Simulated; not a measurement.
# Sn2Cd2S8Li4, r2SCAN: a self-consistent calculation at fixed positions

Program: an electronic-structure code (development build), plane waves with its own PAW datasets. The cell is strained, with displaced atoms. It was generated, and needn't be a real material.

## Input

Lengths are in Å, energies in eV and positions fractional. Keys for the starting density, mixing and convergence are left out.

```yaml
crystal:
  lattice:
    - [7.79995, -0.012094, -0.117486]
    - [-0.010594, 6.971379, 0.157096]
    - [-0.095823, 0.146279, 6.390382]
  atoms:
    - { symbol: Sn, position: [0.501293, 0.148996, 0.822896] }
    - { symbol: Sn, position: [0.996774, 0.838996, 0.303173] }
    - { symbol: Cd, position: [0.502095, 0.85016, 0.299903] }
    - { symbol: Cd, position: [0.998606, 0.1564, 0.803382] }
    - { symbol: S, position: [0.496944, 0.178581, 0.183491] }
    - { symbol: S, position: [0.013685, 0.811127, 0.6463] }
    - { symbol: S, position: [0.506215, 0.83405, 0.692413] }
    - { symbol: S, position: [0.006022, 0.165584, 0.184222] }
    - { symbol: S, position: [0.260962, 0.3165, 0.678894] }
    - { symbol: S, position: [0.231707, 0.647746, 0.171518] }
    - { symbol: S, position: [0.728877, 0.336595, 0.676248] }
    - { symbol: S, position: [0.754396, 0.653064, 0.185802] }
    - { symbol: Li, position: [0.248237, 0.343836, 0.299803] }
    - { symbol: Li, position: [0.278855, 0.684141, 0.815997] }
    - { symbol: Li, position: [0.736772, 0.331884, 0.302959] }
    - { symbol: Li, position: [0.74554, 0.686611, 0.816822] }
kpoints:
  mp_grid: { grid: [3, 3, 3], shift: [0.0, 0.0, 0.5] }
magnetization:
  spin_polarized: false
scf:
  occupations: { method: fermi_dirac }
  lower_state_search: "off"
hamiltonian:
  pseudopotentials: { kind: paw }
  xc: r2scan
basis:
  ecutwfc: 500
```

## Result

- Free energy: -36695.7529 eV per cell, -2293.4846 eV per atom (its zero depends on the PAW datasets)
- Energy extrapolated to zero smearing: -36695.7529 eV per cell
- Valence electrons: 128
- k-points at the start of the run: 14
- Spin: not polarised

Electrons near each atom are the smooth valence density's integral over a sphere (radii in Å: Sn 1.40, Cd 1.40, S 1.32, Li 1.40). The spheres may overlap, only waves up to 11 Å⁻¹ are summed, and the values aren't ionic charges.

| Atom | Electrons |
|---|---|
| Sn 1 | 12.46 |
| Sn 2 | 12.51 |
| Cd 3 | 18.80 |
| Cd 4 | 18.78 |
| S 5 | 5.52 |
| S 6 | 5.53 |
| S 7 | 5.48 |
| S 8 | 5.44 |
| S 9 | 5.44 |
| S 10 | 5.39 |
| S 11 | 5.39 |
| S 12 | 5.42 |
| Li 13 | 3.05 |
| Li 14 | 3.01 |
| Li 15 | 3.00 |
| Li 16 | 2.93 |

Long-wave Fourier components of the smooth valence density, as the integral over the cell of the density times exp(-iG·r), in electrons:

| h k l | d, Å | Re | Im |
|---|---|---|---|
| 1 0 0 | 7.797 | -1.06 | 0.21 |
| 0 1 0 | 6.966 | 28.3 | -0.20 |
| 0 0 1 | 6.383 | 1.30 | -1.36 |
| 1 -1 0 | 5.200 | -0.64 | 8.14 |
| 1 1 0 | 5.189 | -1.77 | -8.19 |
| 1 0 -1 | 5.013 | 1.44 | -9.95 |
| 1 0 1 | 4.868 | 2.08 | 9.15 |
| 0 1 1 | 4.816 | 34.8 | -12.1 |
| 0 1 -1 | 4.603 | -33.4 | -13.8 |
| 1 -1 -1 | 4.142 | 2.08 | -4.68 |
| 1 1 1 | 4.054 | 3.41 | 6.77 |
| 1 1 -1 | 4.000 | -1.10 | -7.72 |
| 1 -1 1 | 3.929 | -0.33 | 7.21 |
| 2 0 0 | 3.899 | 41.9 | -1.90 |

This state isn't known to be the ground state.
